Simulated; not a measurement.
# BaCuO6C2, a composed functional: a self-consistent calculation at fixed positions

Program: an electronic-structure code (development build), plane waves with its own PAW datasets. The cell is a known structure type with other elements put in, at an estimated volume. It was generated, and needn't be a real material.

## Input

Lengths are in Å, energies in eV and positions fractional. Keys for the starting density, mixing and convergence are left out.

```yaml
crystal:
  lattice:
    - [2.48279483, 4.30032165, 0.0]
    - [-2.48279483, 4.30032165, 0.0]
    - [0.0, -2.8668811, 5.54397284]
  atoms:
    - { symbol: Ba, position: [0.5, 0.5, 0.5] }
    - { symbol: Cu, position: [0.0, 0.0, 0.0] }
    - { symbol: O, position: [0.11148, 0.1115, 0.77322] }
    - { symbol: O, position: [0.55024, 0.11148, 0.77322] }
    - { symbol: O, position: [0.1115, 0.55024, 0.77322] }
    - { symbol: O, position: [0.44976, 0.8885, 0.22678] }
    - { symbol: O, position: [0.8885, 0.88852, 0.22678] }
    - { symbol: O, position: [0.88852, 0.44976, 0.22678] }
    - { symbol: C, position: [0.26077, 0.26077, 0.78231] }
    - { symbol: C, position: [0.73923, 0.73923, 0.21769] }
kpoints:
  mp_grid: { grid: [4, 4, 3], shift: [0.5, 0.5, 0.0] }
magnetization:
  spin_polarized: false
scf:
  occupations: { method: fermi_dirac }
  lower_state_search: "off"
hamiltonian:
  pseudopotentials: { kind: paw }
  xc: { exchange: { rpbe: 0.53, b88: 0.47 }, correlation: pbesol }
basis:
  ecutwfc: 420
```

## Result

- Free energy: -16541.2510 eV per cell, -1654.1251 eV per atom (its zero depends on the PAW datasets)
- Energy extrapolated to zero smearing: -16541.1761 eV per cell
- Valence electrons: 73
- k-points at the start of the run: 16
- Spin: not polarised

Electrons near each atom are the smooth valence density's integral over a sphere (radii in Å: Ba 1.40, Cu 1.40, O 0.95, C 1.06). The spheres may overlap, only waves up to 11 Å⁻¹ are summed, and the values aren't ionic charges.

| Atom | Electrons |
|---|---|
| Ba 1 | 7.33 |
| Cu 2 | 18.76 |
| O 3 | 6.03 |
| O 4 | 6.03 |
| O 5 | 6.03 |
| O 6 | 6.03 |
| O 7 | 6.03 |
| O 8 | 6.03 |
| C 9 | 6.33 |
| C 10 | 6.33 |

Long-wave Fourier components of the smooth valence density, as its integral over the cell times exp(-iG·r), in electrons:

| h k l | d, Å | Re | Im |
|---|---|---|---|
| 0 0 1 | 5.544 | 16.4 | 0.00 |
| 0 1 0 | 4.163 | 16.4 | 0.00 |
| 1 0 0 | 4.163 | 16.4 | 0.00 |
| 1 1 -1 | 4.163 | 16.4 | 0.00 |
| 1 1 0 | 3.820 | 6.83 | 0.00 |
| 0 1 -1 | 3.820 | 6.82 | 0.00 |
| 1 0 -1 | 3.820 | 6.82 | 0.00 |
| 1 1 -2 | 2.989 | 31.2 | 0.00 |
| 0 1 1 | 2.989 | 31.2 | 0.00 |
| 1 0 1 | 2.989 | 31.2 | 0.00 |
| 0 0 2 | 2.772 | -11.2 | 0.00 |
| 0 1 -2 | 2.631 | 2.96 | 0.00 |
| 1 0 -2 | 2.631 | 2.96 | 0.00 |
| 1 1 1 | 2.631 | 2.97 | 0.00 |

This state isn't known to be the ground state.
